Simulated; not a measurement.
# In4P4Ca2, a composed functional: a self-consistent calculation at fixed positions

Program: an electronic-structure code (development build), plane waves with its own PAW datasets. The cell is a known structure type with other elements put in, at an estimated volume. It was generated, and needn't be a real material.

## Input

Lengths are in Å, energies in eV and positions fractional. Keys for the starting density, mixing and convergence are left out.

```yaml
crystal:
  lattice:
    - [4.063642, 0.0, 0.0]
    - [-2.031821, 3.519221, 0.0]
    - [0.0, 0.0, 17.364669]
  atoms:
    - { symbol: In, position: [0.33333, 0.66667, 0.17198] }
    - { symbol: In, position: [0.66667, 0.33333, 0.67198] }
    - { symbol: In, position: [0.33333, 0.66667, 0.32802] }
    - { symbol: In, position: [0.66667, 0.33333, 0.82802] }
    - { symbol: P, position: [0.33333, 0.66667, 0.60362] }
    - { symbol: P, position: [0.66667, 0.33333, 0.10362] }
    - { symbol: P, position: [0.33333, 0.66667, 0.89638] }
    - { symbol: P, position: [0.66667, 0.33333, 0.39638] }
    - { symbol: Ca, position: [0.0, 0.0, 0.0] }
    - { symbol: Ca, position: [0.0, 0.0, 0.5] }
kpoints:
  mp_grid: { grid: [3, 3, 1], shift: [0, 0, 0] }
magnetization:
  spin_polarized: false
scf:
  occupations: { method: fermi_dirac, width: 0.0254 }
hamiltonian:
  pseudopotentials: { kind: paw }
  xc:
    exchange: pbe
    correlation: pbe
    exx: { coeff: 0.437, omega: 0.294 }
basis:
  ecutwfc: 420
```

## Result

The hybrid ran on the mesh above. Its free energy and density were then corrected to a 5×5×1 mesh, by adding the change that a PBE run showed between the two meshes.

- Free energy: -29088.2638 eV per cell, -2908.8264 eV per atom (its zero depends on the PAW datasets)
- Valence electrons: 92
- k-points at the start of the run: 3
- Spin: not polarised

Electrons near each atom are the smooth valence density's integral over a sphere (radii in Å: In 1.40, P 1.39, Ca 1.40). The spheres may overlap, only waves up to 11 Å⁻¹ are summed, and the values aren't ionic charges.

| Atom | Electrons |
|---|---|
| In 1 | 11.48 |
| In 2 | 11.48 |
| In 3 | 11.48 |
| In 4 | 11.48 |
| P 5 | 4.58 |
| P 6 | 4.58 |
| P 7 | 4.58 |
| P 8 | 4.58 |
| Ca 9 | 8.39 |
| Ca 10 | 8.39 |

Long-wave Fourier components of the smooth valence density, as its integral over the cell times exp(-iG·r), in electrons:

| h k l | d, Å | Re | Im |
|---|---|---|---|
| 0 0 2 | 8.682 | -3.82 | 0.00 |
| 0 0 4 | 4.341 | -11.1 | 0.00 |
| 0 1 0 | 3.519 | -9.70 | 0.00 |
| 1 0 0 | 3.519 | -9.70 | 0.00 |
| 1 -1 0 | 3.519 | -9.70 | 0.00 |
| 0 1 1 | 3.449 | 20.8 | 0.00 |
| 0 1 -1 | 3.449 | -20.8 | 0.00 |
| 1 0 1 | 3.449 | -20.8 | 0.00 |
| 1 0 -1 | 3.449 | 20.8 | 0.00 |
| 1 -1 1 | 3.449 | 20.8 | 0.00 |
| 1 -1 -1 | 3.449 | -20.8 | 0.00 |
| 0 1 2 | 3.261 | 19.8 | 0.00 |
| 0 1 -2 | 3.261 | 19.8 | 0.00 |
| 1 0 2 | 3.261 | 19.8 | 0.00 |

This state isn't known to be the ground state.
